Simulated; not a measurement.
# Ga2O6La2, a composed functional: a self-consistent calculation at fixed positions

Program: an electronic-structure code (development build), plane waves with its own PAW datasets. The cell is a slab in vacuum. It was generated, and needn't be a real material.

## Input

Lengths are in Å, energies in eV and positions fractional. Keys for the starting density, mixing and convergence are left out.

```yaml
crystal:
  lattice:
    - [5.635797, 0.0, 0.0]
    - [2.685297, 4.919989, 0.0]
    - [0.0, 0.0, 15.722527]
  atoms:
    - { symbol: Ga, position: [0.180149, 0.270335, 0.208051] }
    - { symbol: Ga, position: [0.581782, 0.554105, 0.067565] }
    - { symbol: O, position: [0.86811, 0.42964, 0.149348] }
    - { symbol: O, position: [0.101119, 0.017769, 0.291623] }
    - { symbol: O, position: [0.392059, 0.928826, 0.114946] }
    - { symbol: O, position: [0.616689, 0.020575, 0.269023] }
    - { symbol: O, position: [0.359393, 0.458383, 0.135011] }
    - { symbol: O, position: [0.801198, 0.171957, 0.006825] }
    - { symbol: La, position: [0.556451, 0.586365, 0.285696] }
    - { symbol: La, position: [0.914225, 0.909436, 0.145824] }
kpoints:
  mp_grid: { grid: [4, 4, 1], shift: [0.5, 0.0, 0.0] }
magnetization:
  spin_polarized: false
scf:
  occupations: { method: fermi_dirac }
  lower_state_search: "off"
hamiltonian:
  pseudopotentials: { kind: paw }
  xc: { exchange: rpbe, correlation: vwn5 }
basis:
  ecutwfc: 420
```

## Result

- Free energy: -23765.0391 eV per cell, -2376.5039 eV per atom (its zero depends on the PAW datasets)
- Energy extrapolated to zero smearing: -23764.9981 eV per cell
- Valence electrons: 84
- k-points at the start of the run: 8
- Spin: not polarised

Electrons near each atom are the smooth valence density's integral over a sphere (radii in Å: Ga 1.40, O 0.95, La 1.40). The spheres may overlap, only waves up to 11 Å⁻¹ are summed, and the values aren't ionic charges.

| Atom | Electrons |
|---|---|
| Ga 1 | 12.35 |
| Ga 2 | 12.41 |
| O 3 | 5.79 |
| O 4 | 5.55 |
| O 5 | 5.60 |
| O 6 | 5.55 |
| O 7 | 5.69 |
| O 8 | 5.44 |
| La 9 | 8.05 |
| La 10 | 8.13 |

Long-wave Fourier components of the smooth valence density, as its integral over the cell times exp(-iG·r), in electrons:

| h k l | d, Å | Re | Im |
|---|---|---|---|
| 0 0 1 | 15.723 | 34.8 | -61.1 |
| 0 0 2 | 7.861 | -19.8 | -33.2 |
| 0 0 3 | 5.241 | -8.46 | -0.65 |
| 1 0 0 | 4.947 | -7.34 | 3.50 |
| 0 1 0 | 4.920 | -2.78 | -7.67 |
| 1 1 0 | 4.833 | 8.38 | -14.4 |
| 1 0 1 | 4.719 | -8.35 | 9.67 |
| 1 0 -1 | 4.719 | -1.03 | 3.28 |
| 0 1 1 | 4.696 | -12.4 | -3.22 |
| 0 1 -1 | 4.696 | -1.69 | -3.48 |
| 1 1 1 | 4.620 | -1.69 | -4.41 |
| 1 1 -1 | 4.620 | 18.1 | -6.61 |
| 1 0 2 | 4.187 | -6.52 | 14.0 |
| 1 0 -2 | 4.187 | -3.90 | 9.63 |

This state isn't known to be the ground state.
